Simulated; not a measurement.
# Sr16O16, LDA +U: a self-consistent calculation at fixed positions

Program: an electronic-structure code (development build), plane waves with its own PAW datasets. The cell is a crystal's, with a point defect. It was generated, and needn't be a real material.

## Input

Lengths are in Å, energies in eV and positions fractional. Keys for the starting density, mixing and convergence are left out.

```yaml
crystal:
  lattice:
    - [-5.12378887, 5.12378887, 5.12378887]
    - [5.12378887, -5.12378887, 5.12378887]
    - [5.12378887, 5.12378887, -5.12378887]
  atoms:
    - { symbol: Sr, position: [0.992558485, 0.992558485, 0.0] }
    - { symbol: Sr, position: [0.992558485, 0.25, 0.742558485] }
    - { symbol: Sr, position: [0.0, 0.5, 0.5] }
    - { symbol: Sr, position: [0.0, 0.75, 0.25] }
    - { symbol: Sr, position: [0.25, 0.992558485, 0.742558485] }
    - { symbol: Sr, position: [0.25, 0.25, 0.5] }
    - { symbol: Sr, position: [0.25, 0.507441515, 0.257441515] }
    - { symbol: Sr, position: [0.25, 0.75, 0.0] }
    - { symbol: Sr, position: [0.5, 0.0, 0.5] }
    - { symbol: Sr, position: [0.507441515, 0.25, 0.257441515] }
    - { symbol: Sr, position: [0.507441515, 0.507441515, 0.0] }
    - { symbol: Sr, position: [0.5, 0.75, 0.75] }
    - { symbol: Sr, position: [0.75, 0.0, 0.25] }
    - { symbol: Sr, position: [0.75, 0.25, 0.0] }
    - { symbol: Sr, position: [0.75, 0.5, 0.75] }
    - { symbol: Sr, position: [0.75, 0.75, 0.5] }
    - { symbol: O, position: [0.5, 0.5, 0.5] }
    - { symbol: O, position: [0.5, 0.75, 0.25] }
    - { symbol: O, position: [0.5, 0.0, 0.0] }
    - { symbol: O, position: [0.5, 0.25, 0.75] }
    - { symbol: O, position: [0.75, 0.5, 0.25] }
    - { symbol: O, position: [0.75, 0.75, 0.0] }
    - { symbol: O, position: [0.75, 0.0, 0.75] }
    - { symbol: O, position: [0.75, 0.25, 0.5] }
    - { symbol: O, position: [0.0, 0.5, 0.0] }
    - { symbol: O, position: [0.0, 0.75, 0.75] }
    - { symbol: O, position: [0.0, 0.0, 0.5] }
    - { symbol: O, position: [0.0, 0.25, 0.25] }
    - { symbol: O, position: [0.25, 0.5, 0.75] }
    - { symbol: O, position: [0.25, 0.75, 0.5] }
    - { symbol: O, position: [0.25, 0.0, 0.25] }
    - { symbol: O, position: [0.25, 0.25, 0.0], spin: 1.0 }
kpoints:
  mp_grid: { grid: [3, 3, 3], shift: [0.5, 0.5, 0.5] }
magnetization:
  spin_polarized: true
scf:
  occupations: { method: fermi_dirac }
hamiltonian:
  pseudopotentials: { kind: paw }
  xc: lda
  hubbard:
    projectors: all-electron-ortho-atomic
    sites: [{ species: O, l: p, u_eff: 5.59 }]
basis:
  ecutwfc: 420
total_charge: 1
```

## Result

- Free energy: -64030.9227 eV per cell, -2000.9663 eV per atom (its zero depends on the PAW datasets)
- Energy extrapolated to zero smearing: -64030.9194 eV per cell
- Valence electrons: 255
- k-points at the start of the run: 14 (the crystal's symmetry wasn't imposed)
- Spin: collinear

Electrons near each atom are the smooth valence density's integral over a sphere (radii in Å: Sr 1.40, O 0.95). The spheres may overlap, only waves up to 11 Å⁻¹ are summed, and the values aren't ionic charges. The spin moments are the program's own, from other spheres that don't overlap.

| Atom | Electrons | Spin moment, μB |
|---|---|---|
| Sr 1 | 8.11 | 0.01 |
| Sr 2 | 8.12 | 0.00 |
| Sr 3 | 8.12 | 0.00 |
| Sr 4 | 8.12 | 0.00 |
| Sr 5 | 8.12 | 0.00 |
| Sr 6 | 8.12 | 0.00 |
| Sr 7 | 8.12 | 0.00 |
| Sr 8 | 8.12 | 0.00 |
| Sr 9 | 8.12 | 0.00 |
| Sr 10 | 8.12 | 0.00 |
| Sr 11 | 8.11 | 0.01 |
| Sr 12 | 8.12 | 0.00 |
| Sr 13 | 8.12 | 0.00 |
| Sr 14 | 8.12 | 0.00 |
| Sr 15 | 8.12 | 0.00 |
| Sr 16 | 8.12 | 0.00 |
| O 17 | 5.67 | 0.00 |
| O 18 | 5.67 | 0.00 |
| O 19 | 5.67 | 0.00 |
| O 20 | 5.67 | 0.00 |
| O 21 | 5.67 | 0.00 |
| O 22 | 5.68 | 0.03 |
| O 23 | 5.67 | 0.00 |
| O 24 | 5.69 | 0.00 |
| O 25 | 5.67 | 0.00 |
| O 26 | 5.67 | 0.00 |
| O 27 | 5.67 | 0.00 |
| O 28 | 5.67 | 0.00 |
| O 29 | 5.67 | 0.00 |
| O 30 | 5.69 | 0.00 |
| O 31 | 5.67 | 0.00 |
| O 32 | 5.43 | 0.87 |

Long-wave Fourier components of the smooth valence density, as its integral over the cell times exp(-iG·r), in electrons:

| h k l | d, Å | Re | Im |
|---|---|---|---|
| 0 0 1 | 7.246 | -1.88 | 0.00 |
| 0 1 0 | 7.246 | 0.00 | 1.82 |
| 0 1 -1 | 7.246 | 0.00 | 1.82 |
| 1 0 0 | 7.246 | 0.00 | 1.82 |
| 1 0 -1 | 7.246 | 0.00 | 1.82 |
| 1 -1 0 | 7.246 | -1.88 | 0.00 |
| 1 -1 -1 | 5.124 | -0.44 | 0.00 |
| 1 1 -1 | 5.124 | 0.29 | 0.00 |
| 1 -1 1 | 5.124 | -0.44 | 0.00 |
| 0 1 1 | 4.184 | 0.00 | 1.46 |
| 0 1 -2 | 4.184 | 0.00 | 1.46 |
| 0 2 -1 | 4.184 | 1.41 | 0.00 |
| 1 0 1 | 4.184 | 0.00 | 1.46 |
| 1 0 -2 | 4.184 | 0.00 | 1.46 |

This state isn't known to be the ground state.
